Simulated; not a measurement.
# Hg5La, HSE06: a self-consistent calculation at fixed positions

Program: an electronic-structure code (development build), plane waves with its own PAW datasets. The cell is a known structure type with other elements put in, then strained and with its atoms displaced. It was generated, and needn't be a real material.

## Input

Lengths are in Å, energies in eV and positions fractional. Keys for the starting density, mixing and convergence are left out.

```yaml
crystal:
  lattice:
    - [3.243483, 5.522217, -0.013684]
    - [-3.11752, 5.449492, -0.08273]
    - [0.05376, -0.043341, 5.006009]
  atoms:
    - { symbol: Hg, position: [0.33963, 0.370093, 0.009088] }
    - { symbol: Hg, position: [0.623025, 0.66824, 0.018056] }
    - { symbol: La, position: [0.021744, 0.973173, 0.027275] }
    - { symbol: Hg, position: [0.54233, 0.523996, 0.538253] }
    - { symbol: Hg, position: [0.485857, 0.00917, 0.512156] }
    - { symbol: Hg, position: [0.96496, 0.492502, 0.513757] }
kpoints:
  mp_grid: { grid: [2, 2, 2], shift: [0, 0, 0] }
magnetization:
  spin_polarized: false
scf:
  occupations: { method: fermi_dirac, width: 0.1051 }
hamiltonian:
  pseudopotentials: { kind: paw }
  xc: hse06
basis:
  ecutwfc: 420
```

## Result

The hybrid ran on the mesh above. Its free energy and density were then corrected to a 3×4×4 mesh, by adding the change that a PBE run showed between the two meshes.

- Free energy: -75338.0976 eV per cell, -12556.3496 eV per atom (its zero depends on the PAW datasets)
- Valence electrons: 111
- k-points at the start of the run: 8
- Spin: not polarised

Electrons near each atom are the smooth valence density's integral over a sphere (radii in Å: Hg 1.40, La 1.40). The spheres may overlap, only waves up to 11 Å⁻¹ are summed, and the values aren't ionic charges.

| Atom | Electrons |
|---|---|
| Hg 1 | 18.53 |
| Hg 2 | 18.62 |
| La 3 | 7.97 |
| Hg 4 | 18.66 |
| Hg 5 | 18.52 |
| Hg 6 | 18.57 |

Long-wave Fourier components of the smooth valence density, as its integral over the cell times exp(-iG·r), in electrons:

| h k l | d, Å | Re | Im |
|---|---|---|---|
| 1 0 0 | 5.557 | -31.0 | 3.11 |
| 1 1 0 | 5.484 | -19.2 | -11.7 |
| 0 1 0 | 5.447 | -29.7 | 4.49 |
| 0 0 1 | 5.005 | -9.28 | 2.63 |
| 1 0 1 | 3.738 | 0.19 | -11.1 |
| 0 1 -1 | 3.737 | 1.42 | 5.43 |
| 1 1 -1 | 3.730 | 12.4 | 9.69 |
| 1 0 -1 | 3.700 | 1.69 | -6.04 |
| 1 1 1 | 3.664 | 14.2 | 10.8 |
| 0 1 1 | 3.635 | 2.43 | -0.72 |
| 2 1 0 | 3.202 | 19.3 | 5.98 |
| 1 -1 0 | 3.179 | 16.4 | -0.76 |
| 1 2 0 | 3.138 | 16.4 | 9.15 |
| 2 0 0 | 2.779 | 30.6 | -0.90 |

This state isn't known to be the ground state.
